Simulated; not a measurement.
# Ti2S6Ba2, PBE: a self-consistent calculation at fixed positions

Program: an electronic-structure code (development build), plane waves with its own PAW datasets. The cell matches entry 7221351 of the Crystallography Open Database, at 1.048 times its volume per atom.

## Input

Lengths are in Å, energies in eV and positions fractional. Keys for the starting density, mixing and convergence are left out.

```yaml
crystal:
  lattice:
    - [6.862897, 0.0, 0.0]
    - [-3.431449, 5.943446, 0.0]
    - [0.0, 0.0, 5.889739]
  atoms:
    - { symbol: Ti, position: [0.0, 0.0, 0.0] }
    - { symbol: Ti, position: [0.0, 0.0, 0.5] }
    - { symbol: S, position: [0.1655, 0.331, 0.25] }
    - { symbol: S, position: [0.8345, 0.1655, 0.75] }
    - { symbol: S, position: [0.669, 0.8345, 0.25] }
    - { symbol: S, position: [0.8345, 0.669, 0.75] }
    - { symbol: S, position: [0.1655, 0.8345, 0.25] }
    - { symbol: S, position: [0.331, 0.1655, 0.75] }
    - { symbol: Ba, position: [0.3333, 0.6667, 0.75] }
    - { symbol: Ba, position: [0.6666, 0.3333, 0.25] }
kpoints:
  mp_grid: { grid: [3, 3, 3], shift: [0.0, 0.0, 0.5] }
magnetization:
  spin_polarized: false
scf:
  occupations: { method: fermi_dirac }
  lower_state_search: "off"
hamiltonian:
  pseudopotentials: { kind: paw }
  xc: pbe
basis:
  ecutwfc: 420
```

## Result

- Free energy: -22327.6084 eV per cell, -2232.7608 eV per atom (its zero depends on the PAW datasets)
- Energy extrapolated to zero smearing: -22327.5804 eV per cell
- Valence electrons: 80
- k-points at the start of the run: 8
- Spin: not polarised

Electrons near each atom are the smooth valence density's integral over a sphere (radii in Å: Ti 1.40, S 1.32, Ba 1.40). The spheres may overlap, only waves up to 11 Å⁻¹ are summed, and the values aren't ionic charges.

| Atom | Electrons |
|---|---|
| Ti 1 | 11.02 |
| Ti 2 | 11.02 |
| S 3 | 5.34 |
| S 4 | 5.34 |
| S 5 | 5.34 |
| S 6 | 5.34 |
| S 7 | 5.34 |
| S 8 | 5.34 |
| Ba 9 | 7.29 |
| Ba 10 | 7.29 |

Long-wave Fourier components of the smooth valence density, as its integral over the cell times exp(-iG·r), in electrons:

| h k l | d, Å | Re | Im |
|---|---|---|---|
| 0 1 0 | 5.943 | 18.5 | 0.00 |
| 1 -1 0 | 5.943 | 18.5 | 0.00 |
| 1 0 0 | 5.943 | 18.5 | 0.00 |
| 0 1 1 | 4.184 | -2.52 | 0.00 |
| 0 1 -1 | 4.184 | 2.52 | 0.00 |
| 1 -1 1 | 4.184 | -2.52 | 0.00 |
| 1 -1 -1 | 4.184 | 2.52 | 0.00 |
| 1 0 1 | 4.184 | 2.52 | 0.00 |
| 1 0 -1 | 4.184 | -2.52 | 0.00 |
| 1 -2 0 | 3.431 | 17.7 | 0.00 |
| 1 1 0 | 3.431 | 17.7 | 0.00 |
| 2 -1 0 | 3.431 | 17.7 | 0.01 |
| 0 2 0 | 2.972 | 3.16 | 0.00 |
| 2 -2 0 | 2.972 | 3.16 | 0.00 |

This state isn't known to be the ground state.
